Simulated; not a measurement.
# LaCuGa3, r2SCAN: a self-consistent calculation at fixed positions

Program: an electronic-structure code (development build), plane waves with its own PAW datasets. The cell is a slab in vacuum. It was generated, and needn't be a real material.

## Input

Lengths are in Å, energies in eV and positions fractional. Keys for the starting density, mixing and convergence are left out.

```yaml
crystal:
  lattice:
    - [4.268392, 0.0, 0.0]
    - [-0.001454, -4.268944, 0.0]
    - [0.0, 0.0, 21.01223439]
  atoms:
    - { symbol: La, position: [0.281492, 0.33546, 0.46676029] }
    - { symbol: Cu, position: [0.807195, 0.819038, 0.52638094] }
    - { symbol: Ga, position: [0.81079, 0.324256, 0.59547377] }
    - { symbol: Ga, position: [0.314236, 0.790051, 0.59130913] }
    - { symbol: Ga, position: [0.780664, 0.805369, 0.40452623] }
kpoints:
  mp_grid: { grid: [4, 4, 1], shift: [0.5, 0.5, 0.0] }
magnetization:
  spin_polarized: false
scf:
  occupations: { method: fermi_dirac }
  lower_state_search: "off"
hamiltonian:
  pseudopotentials: { kind: paw }
  xc: r2scan
efield:
  axis: 3
  dipole_correction: true
  amplitude: 0.2
basis:
  ecutwfc: 500
```

## Result

- Free energy: -24266.0874 eV per cell, -4853.2175 eV per atom (its zero depends on the PAW datasets)
- Energy extrapolated to zero smearing: -24266.0200 eV per cell
- Valence electrons: 69
- k-points at the start of the run: 8
- Spin: not polarised

Electrons near each atom are the smooth valence density's integral over a sphere (radii in Å: La 1.40, Cu 1.40, Ga 1.40). The spheres may overlap, only waves up to 11 Å⁻¹ are summed, and the values aren't ionic charges.

| Atom | Electrons |
|---|---|
| La 1 | 8.13 |
| Cu 2 | 18.72 |
| Ga 3 | 11.82 |
| Ga 4 | 11.86 |
| Ga 5 | 11.81 |

Long-wave Fourier components of the smooth valence density, as its integral over the cell times exp(-iG·r), in electrons:

| h k l | d, Å | Re | Im |
|---|---|---|---|
| 0 0 1 | 21.012 | -61.2 | 7.84 |
| 0 0 2 | 10.506 | 40.8 | -13.4 |
| 0 0 3 | 7.004 | -15.8 | 15.3 |
| 0 0 4 | 5.253 | -5.39 | -13.6 |
| 0 1 0 | 4.269 | 5.24 | 20.5 |
| 1 0 0 | 4.268 | 6.41 | 19.9 |
| 0 0 5 | 4.202 | 16.8 | 9.65 |
| 0 1 1 | 4.184 | -3.18 | -20.1 |
| 0 1 -1 | 4.184 | -6.83 | -17.1 |
| 1 0 1 | 4.183 | -4.15 | -17.8 |
| 1 0 -1 | 4.183 | -7.78 | -17.8 |
| 0 1 2 | 3.955 | 2.61 | 15.5 |
| 0 1 -2 | 3.955 | 6.13 | 11.8 |
| 1 0 2 | 3.954 | 2.83 | 12.1 |

This state isn't known to be the ground state.
